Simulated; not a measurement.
# Ge4Rh4Lu4, r2SCAN: a self-consistent calculation at fixed positions

Program: an electronic-structure code (development build), plane waves with its own PAW datasets. The cell is strained, with displaced atoms. It was generated, and needn't be a real material.

## Input

Lengths are in Å, energies in eV and positions fractional. Keys for the starting density, mixing and convergence are left out.

```yaml
crystal:
  lattice:
    - [6.860107, 0.065096, -0.02869]
    - [0.040743, 4.258429, 0.000587]
    - [-0.031914, 0.001043, 7.683792]
  atoms:
    - { symbol: Ge, position: [0.787754, 0.211737, 0.609065] }
    - { symbol: Ge, position: [0.699964, 0.752115, 0.101476] }
    - { symbol: Ge, position: [0.299476, 0.286327, 0.895244] }
    - { symbol: Ge, position: [0.192528, 0.788901, 0.375177] }
    - { symbol: Rh, position: [0.157558, 0.246758, 0.574565] }
    - { symbol: Rh, position: [0.340244, 0.717775, 0.077864] }
    - { symbol: Rh, position: [0.66732, 0.257709, 0.951118] }
    - { symbol: Rh, position: [0.846242, 0.724991, 0.434424] }
    - { symbol: Lu, position: [0.51216, 0.26888, 0.291722] }
    - { symbol: Lu, position: [0.002432, 0.751118, 0.78441] }
    - { symbol: Lu, position: [0.00052, 0.223778, 0.21147] }
    - { symbol: Lu, position: [0.511358, 0.754516, 0.698316] }
kpoints:
  mp_grid: { grid: [3, 4, 3], shift: [0.5, 0.5, 0.0] }
magnetization:
  spin_polarized: false
scf:
  occupations: { method: methfessel_paxton, width: 0.0147 }
  lower_state_search: "off"
hamiltonian:
  pseudopotentials: { kind: paw }
  xc: r2scan
basis:
  ecutwfc: 500
```

## Result

- Free energy: -101858.5898 eV per cell, -8488.2158 eV per atom (its zero depends on the PAW datasets)
- Energy extrapolated to zero smearing: -101858.5898 eV per cell
- Valence electrons: 224
- k-points at the start of the run: 18
- Spin: not polarised

Electrons near each atom are the smooth valence density's integral over a sphere (radii in Å: Ge 1.40, Rh 1.40, Lu 1.40). The spheres may overlap, only waves up to 11 Å⁻¹ are summed, and the values aren't ionic charges.

| Atom | Electrons |
|---|---|
| Ge 1 | 13.26 |
| Ge 2 | 13.35 |
| Ge 3 | 13.25 |
| Ge 4 | 13.32 |
| Rh 5 | 16.38 |
| Rh 6 | 16.48 |
| Rh 7 | 16.45 |
| Rh 8 | 16.45 |
| Lu 9 | 22.92 |
| Lu 10 | 22.91 |
| Lu 11 | 22.95 |
| Lu 12 | 22.83 |

Long-wave Fourier components of the smooth valence density, as the integral over the cell of the density times exp(-iG·r), in electrons:

| h k l | d, Å | Re | Im |
|---|---|---|---|
| 0 0 1 | 7.684 | -0.99 | -2.88 |
| 1 0 0 | 6.859 | 1.10 | 3.59 |
| 1 0 -1 | 5.138 | -16.8 | -1.91 |
| 1 0 1 | 5.096 | -17.7 | 0.14 |
| 0 1 0 | 4.258 | -0.50 | 0.19 |
| 0 0 2 | 3.842 | -25.3 | -6.81 |
| 0 1 1 | 3.725 | -32.2 | -1.90 |
| 0 1 -1 | 3.724 | 20.7 | -1.73 |
| 1 1 0 | 3.649 | 8.46 | 3.19 |
| 1 -1 0 | 3.587 | 7.22 | 1.09 |
| 2 0 0 | 3.429 | 19.3 | -7.59 |
| 1 0 -2 | 3.364 | -13.1 | 0.05 |
| 1 0 2 | 3.340 | 5.82 | 7.90 |
| 1 1 -1 | 3.301 | 11.7 | 14.1 |

This state isn't known to be the ground state.
